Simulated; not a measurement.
# Na2Dy2As2S7, a composed functional: a self-consistent calculation at fixed positions

Program: an electronic-structure code (development build), plane waves with its own PAW datasets. The cell is a crystal's, with a point defect. It was generated, and needn't be a real material.

## Input

Lengths are in Å, energies in eV and positions fractional. Keys for the starting density, mixing and convergence are left out.

```yaml
crystal:
  lattice:
    - [-9.873968, -0.216452, -0.215682]
    - [-0.034879, -4.678485, 3.063275]
    - [0.180782, 4.909277, 3.4032]
  atoms:
    - { symbol: Na, position: [0.754554, 0.78204, 0.40924] }
    - { symbol: Na, position: [0.250153, 0.404845, 0.775302] }
    - { symbol: Dy, position: [0.50452, 0.038328, 0.037047] }
    - { symbol: Dy, position: [0.996935, 0.034943, 0.035453] }
    - { symbol: As, position: [0.249512, 0.787667, 0.353109] }
    - { symbol: As, position: [0.75199, 0.347676, 0.783111] }
    - { symbol: S, position: [0.575647, 0.171455, 0.601702] }
    - { symbol: S, position: [0.069643, 0.592295, 0.168081] }
    - { symbol: S, position: [0.927652, 0.173363, 0.598399] }
    - { symbol: S, position: [0.247992, 0.861464, 0.725993] }
    - { symbol: S, position: [0.75112, 0.733967, 0.859913] }
    - { symbol: S, position: [0.748547, 0.309459, 0.129158] }
    - { symbol: S, position: [0.245948, 0.129484, 0.301862] }
kpoints:
  mp_grid: { grid: [2, 4, 3], shift: [0.0, 0.0, 0.5] }
magnetization:
  spin_polarized: false
scf:
  occupations: { method: cold, width: 0.2666 }
  lower_state_search: "off"
hamiltonian:
  pseudopotentials: { kind: paw }
  xc: { exchange: { b88: 0.81, pbe: 0.19 }, correlation: vwn5 }
basis:
  ecutwfc: 420
```

## Result

- Free energy: -40674.4578 eV per cell, -3128.8044 eV per atom (its zero depends on the PAW datasets)
- Energy extrapolated to zero smearing: -40674.4732 eV per cell
- Valence electrons: 130
- k-points at the start of the run: 14
- Spin: not polarised

Electrons near each atom are the smooth valence density's integral over a sphere (radii in Å: Na 1.40, Dy 1.40, As 1.40, S 1.32). The spheres may overlap, only waves up to 11 Å⁻¹ are summed, and the values aren't ionic charges.

| Atom | Electrons |
|---|---|
| Na 1 | 8.39 |
| Na 2 | 8.29 |
| Dy 3 | 17.87 |
| Dy 4 | 17.87 |
| As 5 | 14.81 |
| As 6 | 15.09 |
| S 7 | 5.58 |
| S 8 | 5.55 |
| S 9 | 5.49 |
| S 10 | 5.56 |
| S 11 | 5.66 |
| S 12 | 5.57 |
| S 13 | 5.66 |

Long-wave Fourier components of the smooth valence density, as its integral over the cell times exp(-iG·r), in electrons:

| h k l | d, Å | Re | Im |
|---|---|---|---|
| 1 0 0 | 9.860 | 5.90 | 3.46 |
| 0 0 1 | 5.529 | 21.0 | 0.04 |
| 0 1 0 | 5.183 | 27.5 | -7.41 |
| 1 0 -1 | 4.952 | 16.2 | 10.6 |
| 2 0 0 | 4.930 | -17.9 | -3.55 |
| 0 1 -1 | 4.782 | -3.01 | 1.38 |
| 1 0 1 | 4.703 | -12.2 | 3.50 |
| 1 -1 0 | 4.609 | -17.9 | -8.29 |
| 1 1 0 | 4.567 | 11.4 | -3.11 |
| 1 1 -1 | 4.375 | -3.36 | -2.53 |
| 1 -1 1 | 4.233 | -3.89 | 0.28 |
| 2 0 -1 | 3.795 | 34.9 | 9.55 |
| 2 -1 0 | 3.592 | 32.1 | 15.8 |
| 2 0 1 | 3.574 | 29.2 | -13.2 |

This state isn't known to be the ground state.
